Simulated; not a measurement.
# Sn9F21As3, PBE: a self-consistent calculation at fixed positions

Program: an electronic-structure code (development build), plane waves with its own PAW datasets. The cell is a slab in vacuum. It was generated, and needn't be a real material.

## Input

Lengths are in Å, energies in eV and positions fractional. Keys for the starting density, mixing and convergence are left out.

```yaml
crystal:
  lattice:
    - [7.040593, 0.0, 0.0]
    - [-2.507826, -6.386726, 0.0]
    - [0.0, 0.0, 29.21432229]
  atoms:
    - { symbol: Sn, position: [0.403974, 0.402483, 0.30622426] }
    - { symbol: Sn, position: [0.671139, 0.647322, 0.45467935] }
    - { symbol: Sn, position: [0.915102, 0.876919, 0.60296042] }
    - { symbol: Sn, position: [0.146662, 0.777705, 0.3586519] }
    - { symbol: Sn, position: [0.407514, 0.014638, 0.50634617] }
    - { symbol: Sn, position: [0.656711, 0.251499, 0.65585404] }
    - { symbol: Sn, position: [0.780698, 0.12549, 0.35981111] }
    - { symbol: Sn, position: [0.036493, 0.358134, 0.50733279] }
    - { symbol: Sn, position: [0.29447, 0.595077, 0.65532262] }
    - { symbol: F, position: [0.433716, 0.416249, 0.41209781] }
    - { symbol: F, position: [0.698735, 0.65446, 0.55975037] }
    - { symbol: F, position: [0.943863, 0.890979, 0.70589926] }
    - { symbol: F, position: [0.023482, 0.8211, 0.29095318] }
    - { symbol: F, position: [0.285663, 0.056937, 0.4412492] }
    - { symbol: F, position: [0.546321, 0.294482, 0.58966474] }
    - { symbol: F, position: [0.821355, 0.025024, 0.29369947] }
    - { symbol: F, position: [0.077689, 0.257385, 0.44164328] }
    - { symbol: F, position: [0.331707, 0.487788, 0.58925197] }
    - { symbol: F, position: [0.856607, 0.712109, 0.3885447] }
    - { symbol: F, position: [0.108936, 0.954152, 0.53720402] }
    - { symbol: F, position: [0.3698, 0.194155, 0.68232746] }
    - { symbol: F, position: [0.977164, 0.432187, 0.33905823] }
    - { symbol: F, position: [0.238163, 0.665842, 0.48662019] }
    - { symbol: F, position: [0.490399, 0.90838, 0.63417926] }
    - { symbol: F, position: [0.534437, 0.186972, 0.3200902] }
    - { symbol: F, position: [0.788328, 0.418686, 0.46696324] }
    - { symbol: F, position: [0.051407, 0.673618, 0.61588935] }
    - { symbol: F, position: [0.140601, 0.131337, 0.36201304] }
    - { symbol: F, position: [0.400656, 0.370824, 0.5094513] }
    - { symbol: F, position: [0.655733, 0.609879, 0.65776904] }
    - { symbol: As, position: [0.239435, 0.21955, 0.41354538] }
    - { symbol: As, position: [0.493461, 0.450735, 0.56297918] }
    - { symbol: As, position: [0.755026, 0.689883, 0.70904682] }
kpoints:
  mp_grid: { grid: [3, 3, 1], shift: [0.5, 0.5, 0.0] }
magnetization:
  spin_polarized: false
scf:
  occupations: { method: cold, width: 0.0578 }
  lower_state_search: "off"
hamiltonian:
  pseudopotentials: { kind: paw }
  xc: pbe
efield:
  axis: 3
  dipole_correction: true
basis:
  ecutwfc: 420
```

## Result

- Free energy: -85731.0347 eV per cell, -2597.9101 eV per atom (its zero depends on the PAW datasets)
- Energy extrapolated to zero smearing: -85731.0356 eV per cell
- Valence electrons: 318
- k-points at the start of the run: 5
- Spin: not polarised

Electrons near each atom are the smooth valence density's integral over a sphere (radii in Å: Sn 1.40, F 0.96, As 1.40). The spheres may overlap, only waves up to 11 Å⁻¹ are summed, and the values aren't ionic charges.

| Atom | Electrons |
|---|---|
| Sn 1 | 12.02 |
| Sn 2 | 12.16 |
| Sn 3 | 12.24 |
| Sn 4 | 12.08 |
| Sn 5 | 12.15 |
| Sn 6 | 12.17 |
| Sn 7 | 12.11 |
| Sn 8 | 12.18 |
| Sn 9 | 12.09 |
| F 10 | 7.01 |
| F 11 | 6.93 |
| F 12 | 6.96 |
| F 13 | 6.60 |
| F 14 | 7.07 |
| F 15 | 7.12 |
| F 16 | 6.63 |
| F 17 | 7.09 |
| F 18 | 7.14 |
| F 19 | 6.70 |
| F 20 | 6.68 |
| F 21 | 6.66 |
| F 22 | 6.69 |
| F 23 | 6.69 |
| F 24 | 6.69 |
| F 25 | 6.71 |
| F 26 | 6.72 |
| F 27 | 6.73 |
| F 28 | 6.86 |
| F 29 | 6.85 |
| F 30 | 6.88 |
| As 31 | 20.02 |
| As 32 | 19.89 |
| As 33 | 16.35 |

Long-wave Fourier components of the smooth valence density, as its integral over the cell times exp(-iG·r), in electrons:

| h k l | d, Å | Re | Im |
|---|---|---|---|
| 0 0 1 | 29.214 | -224 | 1.18 |
| 0 0 2 | 14.607 | 38.4 | -0.97 |
| 0 0 3 | 9.738 | 65.0 | -0.05 |
| 0 0 4 | 7.304 | -36.2 | 1.09 |
| 1 0 0 | 6.553 | -11.6 | -8.94 |
| 1 0 1 | 6.395 | -8.54 | -6.12 |
| 1 0 -1 | 6.395 | 32.5 | 42.4 |
| 0 1 0 | 6.387 | -23.6 | -10.3 |
| 0 1 1 | 6.239 | -10.3 | -2.15 |
| 0 1 -1 | 6.239 | 55.3 | 31.9 |
| 1 0 2 | 5.979 | 8.19 | 2.92 |
| 1 0 -2 | 5.979 | -29.3 | -62.4 |
| 0 1 2 | 5.852 | 15.0 | 1.05 |
| 0 1 -2 | 5.852 | -51.8 | -38.3 |

This state isn't known to be the ground state.
